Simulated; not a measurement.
# C6Sc2Al6, a composed functional: a self-consistent calculation at fixed positions

Program: an electronic-structure code (development build), plane waves with its own PAW datasets. The cell matches entry 1541065 of the Crystallography Open Database, at 0.974 times its volume per atom.

## Input

Lengths are in Å, energies in eV and positions fractional. Keys for the starting density, mixing and convergence are left out.

```yaml
crystal:
  lattice:
    - [3.325443, 0.0, 0.0]
    - [-1.662721, 2.879923, 0.0]
    - [0.0, 0.0, 16.628205]
  atoms:
    - { symbol: C, position: [0.3333, 0.6667, 0.25] }
    - { symbol: C, position: [0.6666, 0.3333, 0.75] }
    - { symbol: C, position: [0.3333, 0.6667, 0.5876] }
    - { symbol: C, position: [0.6666, 0.3333, 0.0876] }
    - { symbol: C, position: [0.3333, 0.6667, 0.9124] }
    - { symbol: C, position: [0.6667, 0.3334, 0.4124] }
    - { symbol: Sc, position: [0.0, 0.0, 0.0] }
    - { symbol: Sc, position: [0.0, 0.0, 0.5] }
    - { symbol: Al, position: [0.3333, 0.6667, 0.1293] }
    - { symbol: Al, position: [0.6666, 0.3333, 0.6293] }
    - { symbol: Al, position: [0.3333, 0.6667, 0.3707] }
    - { symbol: Al, position: [0.6667, 0.3334, 0.8707] }
    - { symbol: Al, position: [0.3333, 0.6667, 0.75] }
    - { symbol: Al, position: [0.6666, 0.3333, 0.25] }
kpoints:
  mp_grid: { grid: [6, 6, 1], shift: [0.0, 0.0, 0.0] }
magnetization:
  spin_polarized: false
scf:
  occupations: { method: gaussian, width: 0.0381 }
  lower_state_search: "off"
hamiltonian:
  pseudopotentials: { kind: paw }
  xc: { exchange: { b88: 0.36, rpw86: 0.64 }, correlation: pbe }
basis:
  ecutwfc: 420
```

## Result

- Free energy: -9098.0895 eV per cell, -649.8635 eV per atom (its zero depends on the PAW datasets)
- Energy extrapolated to zero smearing: -9098.0888 eV per cell
- Valence electrons: 64
- k-points at the start of the run: 20
- Spin: not polarised

Electrons near each atom are the smooth valence density's integral over a sphere (radii in Å: C 1.06, Sc 1.40, Al 1.40). The spheres may overlap, only waves up to 11 Å⁻¹ are summed, and the values aren't ionic charges.

| Atom | Electrons |
|---|---|
| C 1 | 4.24 |
| C 2 | 4.24 |
| C 3 | 3.94 |
| C 4 | 3.94 |
| C 5 | 3.94 |
| C 6 | 3.94 |
| Sc 7 | 9.81 |
| Sc 8 | 9.81 |
| Al 9 | 2.97 |
| Al 10 | 2.97 |
| Al 11 | 2.97 |
| Al 12 | 2.97 |
| Al 13 | 3.09 |
| Al 14 | 3.09 |

Long-wave Fourier components of the smooth valence density, as its integral over the cell times exp(-iG·r), in electrons:

| h k l | d, Å | Re | Im |
|---|---|---|---|
| 0 0 2 | 8.314 | 14.0 | 0.00 |
| 0 0 4 | 4.157 | 12.4 | 0.00 |
| 0 1 0 | 2.880 | 3.55 | 0.00 |
| 1 0 0 | 2.880 | 3.55 | 0.00 |
| 1 -1 0 | 2.880 | 3.55 | 0.00 |
| 0 1 1 | 2.838 | 0.27 | 0.00 |
| 0 1 -1 | 2.838 | -0.27 | 0.00 |
| 1 0 1 | 2.838 | -0.27 | 0.00 |
| 1 0 -1 | 2.838 | 0.27 | 0.00 |
| 1 -1 1 | 2.838 | 0.27 | 0.00 |
| 1 -1 -1 | 2.838 | -0.27 | 0.00 |
| 0 0 6 | 2.771 | -2.72 | 0.00 |
| 0 1 2 | 2.721 | 12.3 | 0.00 |
| 0 1 -2 | 2.721 | 12.3 | 0.00 |

This state isn't known to be the ground state.
